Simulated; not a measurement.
# Li3SiBi2, r2SCANh: a self-consistent calculation at fixed positions

Program: an electronic-structure code (development build), plane waves with its own PAW datasets. The cell is a known structure type with other elements put in, at an estimated volume. It was generated, and needn't be a real material.

## Input

Lengths are in Å, energies in eV and positions fractional. Keys for the starting density, mixing and convergence are left out.

```yaml
crystal:
  lattice:
    - [2.275506, 3.941289, 0.0]
    - [-2.275506, 3.941289, 0.0]
    - [0.0, 0.0, 7.273059]
  atoms:
    - { symbol: Li, position: [0.3333, 0.3334, 0.647] }
    - { symbol: Li, position: [0.6667, 0.6666, 0.353] }
    - { symbol: Li, position: [0.0, 0.0, 0.5] }
    - { symbol: Si, position: [0.0, 0.0, 0.0] }
    - { symbol: Bi, position: [0.3333, 0.3334, 0.25328] }
    - { symbol: Bi, position: [0.6667, 0.6666, 0.74672] }
kpoints:
  mp_grid: { grid: [3, 3, 2], shift: [0, 0, 0] }
magnetization:
  spin_polarized: false
scf:
  occupations: { method: fermi_dirac }
hamiltonian:
  pseudopotentials: { kind: paw }
  xc: r2scanh
basis:
  ecutwfc: 500
```

## Result

The hybrid ran on the mesh above. Its free energy and density were then corrected to a 5×5×3 mesh, by adding the change that an r2SCAN run showed between the two meshes.

- Free energy: -26074.6920 eV per cell, -4345.7820 eV per atom (its zero depends on the PAW datasets)
- Valence electrons: 43
- k-points at the start of the run: 8
- Spin: not polarised

Electrons near each atom are the smooth valence density's integral over a sphere (radii in Å: Li 1.40, Si 1.40, Bi 1.40). The spheres may overlap, only waves up to 11 Å⁻¹ are summed, and the values aren't ionic charges.

| Atom | Electrons |
|---|---|
| Li 1 | 2.81 |
| Li 2 | 2.81 |
| Li 3 | 2.55 |
| Si 4 | 2.67 |
| Bi 5 | 12.93 |
| Bi 6 | 12.93 |

Long-wave Fourier components of the smooth valence density, as its integral over the cell times exp(-iG·r), in electrons:

| h k l | d, Å | Re | Im |
|---|---|---|---|
| 0 0 1 | 7.273 | -3.21 | 0.00 |
| 0 1 0 | 3.941 | -8.36 | 0.00 |
| 1 1 0 | 3.941 | -8.35 | 0.00 |
| 1 0 0 | 3.941 | -8.35 | 0.00 |
| 0 0 2 | 3.636 | -16.6 | 0.00 |
| 0 1 1 | 3.465 | -12.2 | 0.00 |
| 0 1 -1 | 3.465 | 13.9 | 0.00 |
| 1 1 1 | 3.465 | 13.9 | 0.00 |
| 1 1 -1 | 3.465 | -12.2 | 0.00 |
| 1 0 1 | 3.465 | -12.2 | 0.00 |
| 1 0 -1 | 3.465 | 13.9 | 0.00 |
| 0 1 2 | 2.673 | 7.26 | 0.00 |
| 0 1 -2 | 2.673 | 12.0 | 0.00 |
| 1 1 2 | 2.673 | 12.0 | 0.00 |

This state isn't known to be the ground state.
